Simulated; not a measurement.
# Ca, a composed functional: a self-consistent calculation at fixed positions

Program: an electronic-structure code (development build), plane waves with its own PAW datasets. The cell is a known structure type with other elements put in, at an estimated volume. It was generated, and needn't be a real material.

## Input

Lengths are in Å, energies in eV and positions fractional. Keys for the starting density, mixing and convergence are left out.

```yaml
crystal:
  lattice:
    - [0.0, 2.609516, 2.609516]
    - [2.609516, 0.0, 2.609516]
    - [2.609516, 2.609516, 0.0]
  atoms:
    - { symbol: Ca, position: [0.0, 0.0, 0.0] }
kpoints:
  mp_grid: { grid: [4, 4, 4], shift: [0, 0, 0] }
magnetization:
  spin_polarized: false
scf:
  occupations: { method: fermi_dirac }
hamiltonian:
  pseudopotentials: { kind: paw }
  xc: { preset: r2scan0, exx: 0.377 }
basis:
  ecutwfc: 500
```

## Result

The hybrid ran on the mesh above. Its free energy and density were then corrected to a 6×6×6 mesh, by adding the change that an r2SCAN run showed between the two meshes.

- Free energy: -1821.3102 eV per cell, -1821.3102 eV per atom (its zero depends on the PAW datasets)
- Valence electrons: 10
- k-points at the start of the run: 8
- Spin: not polarised

Electrons near each atom are the smooth valence density's integral over a sphere (radii in Å: Ca 1.40). The spheres may overlap, only waves up to 11 Å⁻¹ are summed, and the values aren't ionic charges.

| Atom | Electrons |
|---|---|
| Ca 1 | 8.35 |

Long-wave Fourier components of the smooth valence density, as its integral over the cell times exp(-iG·r), in electrons:

| h k l | d, Å | Re | Im |
|---|---|---|---|
| 0 0 1 | 3.013 | 5.48 | 0.00 |
| 0 1 0 | 3.013 | 5.48 | 0.00 |
| 1 0 0 | 3.013 | 5.48 | 0.00 |
| 1 1 1 | 3.013 | 5.48 | 0.00 |
| 0 1 1 | 2.610 | 4.98 | 0.00 |
| 1 0 1 | 2.610 | 4.98 | 0.00 |
| 1 1 0 | 2.610 | 4.98 | 0.00 |
| 0 1 -1 | 1.845 | 3.18 | 0.00 |
| 1 0 -1 | 1.845 | 3.18 | 0.00 |
| 1 1 2 | 1.845 | 3.18 | 0.00 |
| 1 2 1 | 1.845 | 3.18 | 0.00 |
| 1 -1 0 | 1.845 | 3.18 | 0.00 |
| 2 1 1 | 1.845 | 3.18 | 0.00 |
| 0 1 2 | 1.574 | 2.28 | 0.00 |

This state isn't known to be the ground state.
